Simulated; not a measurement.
# Ce2N4C2, PBE: a self-consistent calculation at fixed positions

Program: an electronic-structure code (development build), plane waves with its own PAW datasets. The cell is a known structure type with other elements put in, then strained and with its atoms displaced. It was generated, and needn't be a real material.

## Input

Lengths are in Å, energies in eV and positions fractional. Keys for the starting density, mixing and convergence are left out.

```yaml
crystal:
  lattice:
    - [3.701782, -0.040842, 0.003704]
    - [-1.886262, 3.213861, -0.013223]
    - [0.010892, -0.038608, 10.669898]
  atoms:
    - { symbol: Ce, position: [0.002937, 0.99563, 0.496978] }
    - { symbol: Ce, position: [0.005286, 0.994414, 0.00431] }
    - { symbol: "N", position: [0.670745, 0.332849, 0.387396] }
    - { symbol: "N", position: [0.343272, 0.664329, 0.880976] }
    - { symbol: "N", position: [0.666129, 0.319625, 0.114711] }
    - { symbol: "N", position: [0.324679, 0.66677, 0.624948] }
    - { symbol: C, position: [0.653633, 0.31719, 0.249119] }
    - { symbol: C, position: [0.328624, 0.676881, 0.748373] }
kpoints:
  mp_grid: { grid: [6, 6, 2], shift: [0.0, 0.5, 0.5] }
magnetization:
  spin_polarized: false
scf:
  occupations: { method: fermi_dirac }
  lower_state_search: "off"
hamiltonian:
  pseudopotentials: { kind: paw }
  xc: pbe
basis:
  ecutwfc: 420
```

## Result

- Free energy: -15191.0399 eV per cell, -1898.8800 eV per atom (its zero depends on the PAW datasets)
- Energy extrapolated to zero smearing: -15190.8213 eV per cell
- Valence electrons: 52
- k-points at the start of the run: 36
- Spin: not polarised

Electrons near each atom are the smooth valence density's integral over a sphere (radii in Å: Ce 1.40, N 1.02, C 1.06). The spheres may overlap, only waves up to 11 Å⁻¹ are summed, and the values aren't ionic charges.

| Atom | Electrons |
|---|---|
| Ce 1 | 9.45 |
| Ce 2 | 9.44 |
| N 3 | 4.97 |
| N 4 | 5.02 |
| N 5 | 5.02 |
| N 6 | 5.16 |
| C 7 | 4.00 |
| C 8 | 4.40 |

Long-wave Fourier components of the smooth valence density, as its integral over the cell times exp(-iG·r), in electrons:

| h k l | d, Å | Re | Im |
|---|---|---|---|
| 0 0 1 | 10.670 | 0.07 | -0.16 |
| 0 0 2 | 5.335 | 12.3 | -0.24 |
| 0 0 3 | 3.557 | 0.20 | -1.51 |
| 1 -1 0 | 3.233 | 0.31 | -0.46 |
| 0 1 0 | 3.193 | 1.29 | 0.11 |
| 1 0 0 | 3.172 | 0.61 | -0.34 |
| 1 -1 1 | 3.099 | -11.6 | -0.05 |
| 1 -1 -1 | 3.090 | 11.9 | 0.47 |
| 0 1 -1 | 3.065 | 12.2 | 0.65 |
| 0 1 1 | 3.053 | -11.9 | -0.68 |
| 1 0 -1 | 3.042 | -12.1 | 0.19 |
| 1 0 1 | 3.039 | 11.4 | -0.25 |
| 1 -1 2 | 2.772 | 9.39 | -0.44 |
| 1 -1 -2 | 2.759 | 9.53 | -1.43 |

This state isn't known to be the ground state.
